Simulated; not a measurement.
# O6IrMn, r2SCAN +U: a self-consistent calculation at fixed positions

Program: an electronic-structure code (development build), plane waves with its own PAW datasets. The cell is a known structure type with other elements put in, at an estimated volume. It was generated, and needn't be a real material.

## Input

Lengths are in Å, energies in eV and positions fractional. Keys for the starting density, mixing and convergence are left out.

```yaml
crystal:
  lattice:
    - [4.78821885, 0.0, 0.0]
    - [-2.39410892, 4.1467192, 0.0]
    - [0.0, -2.76447643, 4.46210244]
  atoms:
    - { symbol: O, position: [0.239, 0.888, 0.76] }
    - { symbol: O, position: [0.872, 0.111, 0.76] }
    - { symbol: O, position: [0.649, 0.521, 0.76] }
    - { symbol: O, position: [0.761, 0.112, 0.24] }
    - { symbol: O, position: [0.128, 0.889, 0.24] }
    - { symbol: O, position: [0.351, 0.479, 0.24] }
    - { symbol: Ir, position: [0.0, 0.0, 0.0] }
    - { symbol: Mn, position: [0.5, 0.0, 0.5] }
kpoints:
  mp_grid: { grid: [5, 5, 4], shift: [0.0, 0.0, 0.5] }
magnetization:
  spin_polarized: true
scf:
  occupations: { method: cold, width: 0.0181 }
hamiltonian:
  pseudopotentials: { kind: paw }
  xc: r2scan
  hubbard:
    projectors: all-electron-ortho-atomic
    sites: [{ species: Mn, l: d, u_eff: 5.87 }]
basis:
  ecutwfc: 500
```

## Result

- Free energy: -19250.9367 eV per cell, -2406.3671 eV per atom (its zero depends on the PAW datasets)
- Energy extrapolated to zero smearing: -19250.9367 eV per cell
- Valence electrons: 68
- k-points at the start of the run: 50
- Spin: collinear
- Total spin moment of the cell: about 3.7 μB

Electrons near each atom are the smooth valence density's integral over a sphere (radii in Å: O 0.95, Ir 1.40, Mn 1.40). The spheres may overlap, only waves up to 11 Å⁻¹ are summed, and the values aren't ionic charges. The spin moments are the program's own, from other spheres that don't overlap.

| Atom | Electrons | Spin moment, μB |
|---|---|---|
| O 1 | 5.77 | -0.05 |
| O 2 | 5.77 | -0.06 |
| O 3 | 5.77 | -0.05 |
| O 4 | 5.77 | -0.05 |
| O 5 | 5.77 | -0.06 |
| O 6 | 5.77 | -0.05 |
| Ir 7 | 18.38 | 0.12 |
| Mn 8 | 15.28 | 3.35 |

Eigenvalues of the Hubbard occupation matrices (spin up; spin down):

- Mn 8 3d: 0.69 0.70 0.99 0.99 0.99; 0.06 0.06 0.07 0.18 0.18

Long-wave Fourier components of the smooth valence density, as its integral over the cell times exp(-iG·r), in electrons:

| h k l | d, Å | Re | Im |
|---|---|---|---|
| 0 0 1 | 4.462 | 2.45 | 0.00 |
| 1 -1 0 | 3.961 | 1.88 | 0.00 |
| 1 0 0 | 3.961 | 1.88 | 0.00 |
| 0 1 -1 | 3.961 | 1.88 | 0.00 |
| 1 0 -1 | 3.525 | 27.0 | 0.00 |
| 0 1 0 | 3.525 | 27.0 | 0.00 |
| 1 -1 1 | 3.525 | 27.0 | 0.00 |
| 1 0 1 | 2.604 | 13.3 | 0.00 |
| 1 -1 -1 | 2.604 | 13.3 | 0.00 |
| 0 1 -2 | 2.604 | 13.3 | 0.00 |
| 2 -1 0 | 2.394 | 6.16 | 0.00 |
| 1 1 -1 | 2.394 | 6.16 | 0.00 |
| 1 -2 1 | 2.394 | 6.16 | 0.00 |
| 0 1 1 | 2.249 | -2.23 | 0.00 |

This state isn't known to be the ground state.
